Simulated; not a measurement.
# VSb, r2SCAN: a self-consistent calculation at fixed positions

Program: an electronic-structure code (development build), plane waves with its own PAW datasets. The cell is a known structure type with other elements put in, then strained and with its atoms displaced. It was generated, and needn't be a real material.

## Input

Lengths are in Å, energies in eV and positions fractional. Keys for the starting density, mixing and convergence are left out.

```yaml
crystal:
  lattice:
    - [0.003927, 2.810301, 2.809145]
    - [2.82607, -0.002191, 2.815263]
    - [2.835653, 2.826002, -0.011774]
  atoms:
    - { symbol: V, position: [0.526721, 0.484193, 0.51804] }
    - { symbol: Sb, position: [0.072974, 0.97517, 0.973319] }
kpoints:
  mp_grid: { grid: [6, 6, 6], shift: [0.5, 0.5, 0.5] }
magnetization:
  spin_polarized: false
scf:
  occupations: { method: fermi_dirac }
  lower_state_search: "off"
hamiltonian:
  pseudopotentials: { kind: paw }
  xc: r2scan
basis:
  ecutwfc: 500
```

## Result

- Free energy: -9415.2804 eV per cell, -4707.6402 eV per atom (its zero depends on the PAW datasets)
- Energy extrapolated to zero smearing: -9415.2054 eV per cell
- Valence electrons: 28
- k-points at the start of the run: 108
- Spin: not polarised

Electrons near each atom are the smooth valence density's integral over a sphere (radii in Å: V 1.40, Sb 1.40). The spheres may overlap, only waves up to 11 Å⁻¹ are summed, and the values aren't ionic charges.

| Atom | Electrons |
|---|---|
| V 1 | 11.89 |
| Sb 2 | 13.26 |

Long-wave Fourier components of the smooth valence density, as its integral over the cell times exp(-iG·r), in electrons:

| h k l | d, Å | Re | Im |
|---|---|---|---|
| 0 0 1 | 3.273 | 0.67 | 2.63 |
| 0 1 0 | 3.258 | 0.67 | 0.62 |
| 1 1 1 | 3.255 | 0.80 | 0.32 |
| 1 0 0 | 3.249 | -0.14 | -2.78 |
| 0 1 1 | 2.829 | 15.9 | 2.54 |
| 1 0 1 | 2.819 | 15.6 | -4.60 |
| 1 1 0 | 2.818 | 15.9 | -3.02 |
| 1 1 2 | 2.002 | 11.3 | -1.48 |
| 0 1 -1 | 1.999 | 11.4 | 1.14 |
| 1 0 -1 | 1.998 | 10.4 | -3.72 |
| 1 2 1 | 1.994 | 11.5 | -0.35 |
| 1 -1 0 | 1.992 | 10.2 | -4.85 |
| 2 1 1 | 1.987 | 10.1 | -5.18 |
| 0 1 2 | 1.709 | -0.48 | 2.82 |

This state isn't known to be the ground state.
